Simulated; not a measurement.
# Si2CeAg2, PBE: a self-consistent calculation at fixed positions

Program: an electronic-structure code (development build), plane waves with its own PAW datasets. The cell matches entry 1509775 of the Crystallography Open Database, at 1.046 times its volume per atom.

## Input

Lengths are in Å, energies in eV and positions fractional. Keys for the starting density, mixing and convergence are left out.

```yaml
crystal:
  lattice:
    - [0.0, 4.31153, 0.0]
    - [4.31153, 0.0, 0.0]
    - [2.155765, 2.155765, -5.400834]
  atoms:
    - { symbol: Si, position: [0.378, 0.378, 0.244] }
    - { symbol: Si, position: [0.622, 0.622, 0.756] }
    - { symbol: Ce, position: [0.0, 0.0, 0.0] }
    - { symbol: Ag, position: [0.75, 0.25, 0.5] }
    - { symbol: Ag, position: [0.25, 0.75, 0.5] }
kpoints:
  mp_grid: { grid: [5, 5, 4], shift: [0.5, 0.5, 0.5] }
magnetization:
  spin_polarized: false
scf:
  occupations: { method: fermi_dirac }
  lower_state_search: "off"
hamiltonian:
  pseudopotentials: { kind: paw }
  xc: pbe
basis:
  ecutwfc: 420
```

## Result

- Free energy: -23030.1092 eV per cell, -4606.0218 eV per atom (its zero depends on the PAW datasets)
- Energy extrapolated to zero smearing: -23029.9794 eV per cell
- Valence electrons: 58
- k-points at the start of the run: 30
- Spin: not polarised

Electrons near each atom are the smooth valence density's integral over a sphere (radii in Å: Si 1.40, Ce 1.40, Ag 1.40). The spheres may overlap, only waves up to 11 Å⁻¹ are summed, and the values aren't ionic charges.

| Atom | Electrons |
|---|---|
| Si 1 | 3.35 |
| Si 2 | 3.35 |
| Ce 3 | 9.24 |
| Ag 4 | 18.27 |
| Ag 5 | 18.27 |

Long-wave Fourier components of the smooth valence density, as its integral over the cell times exp(-iG·r), in electrons:

| h k l | d, Å | Re | Im |
|---|---|---|---|
| 0 0 1 | 5.401 | -24.2 | 0.00 |
| 0 1 0 | 4.004 | 3.85 | 0.00 |
| 0 1 1 | 4.004 | 3.85 | 0.00 |
| 1 0 0 | 4.004 | 3.85 | 0.00 |
| 1 0 1 | 4.004 | 3.85 | 0.00 |
| 1 1 1 | 3.049 | -18.7 | 0.00 |
| 1 -1 0 | 3.049 | -18.7 | 0.00 |
| 0 1 2 | 2.764 | 4.98 | 0.00 |
| 0 1 -1 | 2.764 | 4.98 | 0.00 |
| 1 0 2 | 2.764 | 4.98 | 0.00 |
| 1 0 -1 | 2.764 | 4.98 | 0.00 |
| 0 0 2 | 2.700 | 25.3 | 0.00 |
| 1 1 0 | 2.655 | 26.5 | 0.00 |
| 1 1 2 | 2.655 | 26.5 | 0.00 |

This state isn't known to be the ground state.
